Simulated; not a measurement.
# PrMn2H2, PBE: a self-consistent calculation at fixed positions

Program: an electronic-structure code (development build), plane waves with its own PAW datasets. The cell is a known structure type with other elements put in, then strained and with its atoms displaced. It was generated, and needn't be a real material.

## Input

Lengths are in Å, energies in eV and positions fractional. Keys for the starting density, mixing and convergence are left out.

```yaml
crystal:
  lattice:
    - [-0.001673, 3.726601, -0.006278]
    - [3.737622, -0.001673, 0.002722]
    - [1.864404, 1.8707, -4.903131]
  atoms:
    - { symbol: Pr, position: [0.896984, 0.972799, 0.059771] }
    - { symbol: Mn, position: [0.774294, 0.289605, 0.484237] }
    - { symbol: Mn, position: [0.235089, 0.78551, 0.516416] }
    - { symbol: H, position: [0.423441, 0.443381, 0.222696] }
    - { symbol: H, position: [0.597763, 0.520912, 0.809069] }
kpoints:
  mp_grid: { grid: [5, 5, 4], shift: [0.5, 0.0, 0.0] }
magnetization:
  spin_polarized: false
scf:
  occupations: { method: fermi_dirac }
  lower_state_search: "off"
hamiltonian:
  pseudopotentials: { kind: paw }
  xc: pbe
basis:
  ecutwfc: 420
```

## Result

- Free energy: -14760.9365 eV per cell, -2952.1873 eV per atom (its zero depends on the PAW datasets)
- Energy extrapolated to zero smearing: -14760.7024 eV per cell
- Valence electrons: 45
- k-points at the start of the run: 51
- Spin: not polarised

Electrons near each atom are the smooth valence density's integral over a sphere (radii in Å: Pr 1.40, Mn 1.40, H 0.66). The spheres may overlap, only waves up to 11 Å⁻¹ are summed, and the values aren't ionic charges.

| Atom | Electrons |
|---|---|
| Pr 1 | 10.55 |
| Mn 2 | 14.44 |
| Mn 3 | 14.38 |
| H 4 | 0.56 |
| H 5 | 0.55 |

Long-wave Fourier components of the smooth valence density, as its integral over the cell times exp(-iG·r), in electrons:

| h k l | d, Å | Re | Im |
|---|---|---|---|
| 0 0 1 | 4.901 | -16.8 | -3.42 |
| 0 1 0 | 3.494 | 5.03 | 1.09 |
| 0 1 1 | 3.491 | 3.99 | -0.97 |
| 1 0 1 | 3.487 | 5.02 | 2.00 |
| 1 0 0 | 3.479 | 6.97 | 4.17 |
| 1 -1 0 | 2.640 | -13.4 | -2.01 |
| 1 1 1 | 2.638 | -13.2 | 6.95 |
| 0 1 -1 | 2.462 | 5.21 | 1.57 |
| 1 0 2 | 2.461 | 2.98 | -0.56 |
| 0 1 2 | 2.458 | 7.31 | -3.07 |
| 1 0 -1 | 2.453 | -1.76 | 3.50 |
| 0 0 2 | 2.451 | 19.4 | -2.51 |
| 1 -1 1 | 2.328 | 21.0 | 3.75 |
| 1 1 2 | 2.324 | 19.9 | -4.22 |

This state isn't known to be the ground state.
